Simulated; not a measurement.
# TlAlF4, r2SCAN: a self-consistent calculation at fixed positions

Program: an electronic-structure code (development build), plane waves with its own PAW datasets. The cell matches entry 1000198 of the Crystallography Open Database, at 0.980 times its volume per atom.

## Input

Lengths are in Å, energies in eV and positions fractional. Keys for the starting density, mixing and convergence are left out.

```yaml
crystal:
  lattice:
    - [3.591828, 0.0, 0.0]
    - [0.0, 3.591828, 0.0]
    - [0.0, 0.0, 6.323445]
  atoms:
    - { symbol: Tl, position: [0.0, 0.0, 0.0] }
    - { symbol: Al, position: [0.5, 0.5, 0.5] }
    - { symbol: F, position: [0.5, 0.0, 0.5] }
    - { symbol: F, position: [0.0, 0.5, 0.5] }
    - { symbol: F, position: [0.5, 0.5, 0.21] }
    - { symbol: F, position: [0.5, 0.5, 0.79] }
kpoints:
  mp_grid: { grid: [5, 5, 3], shift: [0.0, 0.0, 0.0] }
magnetization:
  spin_polarized: false
scf:
  occupations: { method: fermi_dirac }
  lower_state_search: "off"
hamiltonian:
  pseudopotentials: { kind: paw }
  xc: r2scan
basis:
  ecutwfc: 500
```

## Result

- Free energy: -15245.8749 eV per cell, -2540.9791 eV per atom (its zero depends on the PAW datasets)
- Energy extrapolated to zero smearing: -15245.8749 eV per cell
- Valence electrons: 44
- k-points at the start of the run: 12
- Spin: not polarised

Electrons near each atom are the smooth valence density's integral over a sphere (radii in Å: Tl 1.40, Al 1.40, F 0.96). The spheres may overlap, only waves up to 11 Å⁻¹ are summed, and the values aren't ionic charges.

| Atom | Electrons |
|---|---|
| Tl 1 | 11.11 |
| Al 2 | 4.60 |
| F 3 | 6.86 |
| F 4 | 6.86 |
| F 5 | 6.77 |
| F 6 | 6.77 |

Long-wave Fourier components of the smooth valence density, as its integral over the cell times exp(-iG·r), in electrons:

| h k l | d, Å | Re | Im |
|---|---|---|---|
| 0 0 1 | 6.323 | -0.93 | 0.00 |
| 0 1 0 | 3.592 | -4.55 | 0.00 |
| 1 0 0 | 3.592 | -4.55 | 0.00 |
| 0 0 2 | 3.162 | 9.10 | 0.00 |
| 0 1 1 | 3.123 | 4.86 | 0.00 |
| 0 1 -1 | 3.123 | 4.86 | 0.00 |
| 1 0 1 | 3.123 | 4.86 | 0.00 |
| 1 0 -1 | 3.123 | 4.86 | 0.00 |
| 1 1 0 | 2.540 | 5.84 | 0.00 |
| 1 -1 0 | 2.540 | 5.84 | 0.00 |
| 0 1 2 | 2.373 | 13.5 | 0.00 |
| 0 1 -2 | 2.373 | 13.5 | 0.00 |
| 1 0 2 | 2.373 | 13.5 | 0.00 |
| 1 0 -2 | 2.373 | 13.5 | 0.00 |

This state isn't known to be the ground state.
